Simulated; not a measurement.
# NaH3, PBE: a self-consistent calculation at fixed positions

Program: an electronic-structure code (development build), plane waves with its own PAW datasets. The cell is a known structure type with other elements put in, then strained and with its atoms displaced. It was generated, and needn't be a real material.

## Input

Lengths are in Å, energies in eV and positions fractional. Keys for the starting density, mixing and convergence are left out.

```yaml
crystal:
  lattice:
    - [3.456465, 0.02525, 0.003371]
    - [0.02525, 3.423884, -0.012028]
    - [0.003371, -0.012028, 3.485538]
  atoms:
    - { symbol: Na, position: [0.985797, 0.005908, 0.979479] }
    - { symbol: H, position: [0.047374, 0.47568, 0.491988] }
    - { symbol: H, position: [0.480088, 0.974688, 0.492896] }
    - { symbol: H, position: [0.499755, 0.496116, 0.018469] }
kpoints:
  mp_grid: { grid: [5, 5, 5], shift: [0.0, 0.0, 0.0] }
magnetization:
  spin_polarized: false
scf:
  occupations: { method: gaussian, width: 0.0958 }
  lower_state_search: "off"
hamiltonian:
  pseudopotentials: { kind: paw }
  xc: pbe
basis:
  ecutwfc: 420
```

## Result

- Free energy: -1530.4145 eV per cell, -382.6036 eV per atom (its zero depends on the PAW datasets)
- Energy extrapolated to zero smearing: -1530.4082 eV per cell
- Valence electrons: 12
- k-points at the start of the run: 63
- Spin: not polarised

Electrons near each atom are the smooth valence density's integral over a sphere (radii in Å: Na 1.40, H 0.66). The spheres may overlap, only waves up to 11 Å⁻¹ are summed, and the values aren't ionic charges.

| Atom | Electrons |
|---|---|
| Na 1 | 8.32 |
| H 2 | 0.49 |
| H 3 | 0.48 |
| H 4 | 0.49 |

Long-wave Fourier components of the smooth valence density, as its integral over the cell times exp(-iG·r), in electrons:

| h k l | d, Å | Re | Im |
|---|---|---|---|
| 0 0 1 | 3.486 | 6.23 | 0.75 |
| 1 0 0 | 3.456 | 6.21 | 0.32 |
| 0 1 0 | 3.424 | 6.23 | -0.28 |
| 1 0 1 | 2.457 | 5.44 | 1.59 |
| 1 0 -1 | 2.452 | 5.59 | -0.08 |
| 0 1 -1 | 2.451 | 5.50 | -1.07 |
| 1 1 0 | 2.450 | 5.60 | 0.24 |
| 0 1 1 | 2.434 | 5.54 | 0.61 |
| 1 -1 0 | 2.415 | 5.56 | 0.97 |
| 1 1 -1 | 2.008 | 6.39 | -0.34 |
| 1 1 1 | 2.001 | 6.30 | 1.02 |
| 1 -1 1 | 1.991 | 6.17 | 1.17 |
| 1 -1 -1 | 1.979 | 6.29 | -0.17 |
| 0 0 2 | 1.743 | 5.37 | 1.20 |

This state isn't known to be the ground state.
